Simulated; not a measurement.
# YRbSb2, PBE: a self-consistent calculation at fixed positions

Program: an electronic-structure code (development build), plane waves with its own PAW datasets. The cell is a known structure type with other elements put in, then strained and with its atoms displaced. It was generated, and needn't be a real material.

## Input

Lengths are in Å, energies in eV and positions fractional. Keys for the starting density, mixing and convergence are left out.

```yaml
crystal:
  lattice:
    - [4.156704, -0.007405, 0.035432]
    - [-2.084765, 3.618226, 0.004648]
    - [-2.01383, 1.257126, 7.833832]
  atoms:
    - { symbol: "Y", position: [0.495295, 0.504387, 0.503948] }
    - { symbol: Rb, position: [0.000699, 0.99359, 0.999665] }
    - { symbol: Sb, position: [0.228033, 0.760503, 0.692044] }
    - { symbol: Sb, position: [0.773413, 0.227206, 0.311923] }
kpoints:
  mp_grid: { grid: [5, 5, 3], shift: [0.0, 0.0, 0.5] }
magnetization:
  spin_polarized: false
scf:
  occupations: { method: fermi_dirac, width: 0.145 }
  lower_state_search: "off"
hamiltonian:
  pseudopotentials: { kind: paw }
  xc: pbe
basis:
  ecutwfc: 420
```

## Result

- Free energy: -20085.8307 eV per cell, -5021.4577 eV per atom (its zero depends on the PAW datasets)
- Energy extrapolated to zero smearing: -20085.7521 eV per cell
- Valence electrons: 50
- k-points at the start of the run: 38
- Spin: not polarised

Electrons near each atom are the smooth valence density's integral over a sphere (radii in Å: Y 1.40, Rb 1.40, Sb 1.40). The spheres may overlap, only waves up to 11 Å⁻¹ are summed, and the values aren't ionic charges.

| Atom | Electrons |
|---|---|
| Y 1 | 9.22 |
| Rb 2 | 7.52 |
| Sb 3 | 13.32 |
| Sb 4 | 13.29 |

Long-wave Fourier components of the smooth valence density, as its integral over the cell times exp(-iG·r), in electrons:

| h k l | d, Å | Re | Im |
|---|---|---|---|
| 0 0 1 | 7.843 | -12.0 | 0.38 |
| 0 0 2 | 3.921 | -3.53 | 0.07 |
| 1 0 0 | 3.567 | 1.65 | -0.23 |
| 0 1 0 | 3.566 | 0.88 | 0.47 |
| 1 -1 -1 | 3.563 | 1.41 | -0.84 |
| 0 1 1 | 3.467 | -8.09 | -0.62 |
| 1 -1 0 | 3.459 | -8.20 | 0.97 |
| 1 0 -1 | 3.420 | -8.25 | 0.15 |
| 1 0 1 | 3.098 | 25.6 | -0.25 |
| 1 -1 -2 | 3.064 | 25.5 | 0.08 |
| 0 1 -1 | 3.062 | 25.7 | 0.97 |
| 0 1 2 | 2.884 | 9.33 | 0.71 |
| 1 -1 1 | 2.876 | 8.93 | -0.90 |
| 1 0 -2 | 2.829 | 8.65 | -0.22 |

This state isn't known to be the ground state.
